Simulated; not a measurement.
# Co3Se2Sn2, LDA +U: a self-consistent calculation at fixed positions

Program: an electronic-structure code (development build), plane waves with its own PAW datasets. The cell is a known structure type with other elements put in, then strained and with its atoms displaced. It was generated, and needn't be a real material.

## Input

Lengths are in Å, energies in eV and positions fractional. Keys for the starting density, mixing and convergence are left out.

```yaml
crystal:
  lattice:
    - [2.6965, 4.791862, -0.085048]
    - [-2.726335, 4.809088, -0.037607]
    - [-0.028804, -3.258154, 4.547429]
  atoms:
    - { symbol: Co, position: [0.025478, 0.968238, 0.487008], spin: 3, spin_axis: [0.25832, -0.4823, 0.83705] }
    - { symbol: Co, position: [0.495053, 0.985158, 0.493619], spin: 3, spin_axis: [0.43323, -0.129, -0.892] }
    - { symbol: Co, position: [0.963446, 0.513262, 0.529537], spin: 3, spin_axis: [0.49032, -0.77644, 0.3959] }
    - { symbol: Se, position: [0.272044, 0.269127, 0.846692] }
    - { symbol: Se, position: [0.718894, 0.658337, 0.154373] }
    - { symbol: Sn, position: [0.513237, 0.45895, 0.512503] }
    - { symbol: Sn, position: [0.007932, 0.988222, 0.981778] }
kpoints:
  mp_grid: { grid: [4, 4, 4], shift: [0.0, 0.0, 0.5] }
magnetization:
  noncollinear: true
  spin_orbit: false
scf:
  occupations: { method: fermi_dirac }
hamiltonian:
  pseudopotentials: { kind: paw }
  xc: lda
  hubbard:
    projectors: all-electron-ortho-atomic
    sites: [{ species: Co, l: d, u: 3.72, j: 0.71 }]
basis:
  ecutwfc: 420
```

## Result

- Free energy: -37709.1246 eV per cell, -5387.0178 eV per atom (its zero depends on the PAW datasets)
- Energy extrapolated to zero smearing: -37709.0918 eV per cell
- Valence electrons: 111
- k-points at the start of the run: 64
- Spin: spinor wavefunctions
- Total spin moment of the cell: about (2.3, -2.3, -0.2) μB

Electrons near each atom are the smooth valence density's integral over a sphere (radii in Å: Co 1.39, Se 1.40, Sn 1.40). The spheres may overlap, only waves up to 11 Å⁻¹ are summed, and the values aren't ionic charges. The spin moments are the program's own, under a smooth weight round each atom that overlaps its neighbours', so an atom can show some of a neighbour's spin and they needn't add up to the total.

| Atom | Electrons | Spin moment (x, y, z), μB |
|---|---|---|
| Co 1 | 16.97 | 0.81, -0.82, -0.07 |
| Co 2 | 17.04 | 0.81, -0.82, -0.07 |
| Co 3 | 17.30 | 0.71, -0.72, -0.06 |
| Se 4 | 15.46 | 0.00, 0.00, 0.00 |
| Se 5 | 15.45 | 0.00, 0.00, 0.00 |
| Sn 6 | 12.31 | -0.04, 0.04, 0.00 |
| Sn 7 | 12.26 | 0.01, -0.01, 0.00 |

Eigenvalues of the Hubbard occupation matrices (spin and orbital together):

- Co 1 3d: 0.21 0.46 0.81 0.87 0.90 0.93 0.94 0.95 0.96 0.96
- Co 2 3d: 0.23 0.47 0.81 0.86 0.89 0.93 0.94 0.94 0.96 0.96
- Co 3 3d: 0.26 0.52 0.78 0.87 0.90 0.93 0.94 0.94 0.95 0.96

Long-wave Fourier components of the smooth valence density, as its integral over the cell times exp(-iG·r), in electrons:

| h k l | d, Å | Re | Im |
|---|---|---|---|
| 1 1 -1 | 4.560 | 11.9 | 2.47 |
| 0 0 1 | 4.505 | -28.9 | 2.93 |
| 0 1 0 | 4.472 | 5.92 | 1.59 |
| 1 0 0 | 4.408 | 9.72 | 0.78 |
| 1 0 -1 | 3.914 | -15.6 | -4.84 |
| 0 1 -1 | 3.873 | -18.5 | -3.63 |
| 1 1 0 | 3.866 | -15.4 | -6.77 |
| 1 1 -2 | 2.797 | 19.5 | -2.95 |
| 1 2 -1 | 2.764 | 19.8 | 10.1 |
| 0 1 1 | 2.753 | 14.5 | -2.73 |
| 2 1 -1 | 2.748 | 20.8 | 13.6 |
| 1 -1 0 | 2.711 | 21.7 | -14.6 |
| 1 0 1 | 2.709 | 17.3 | 0.93 |
| 2 1 -2 | 2.379 | 22.3 | -10.3 |

This state isn't known to be the ground state.
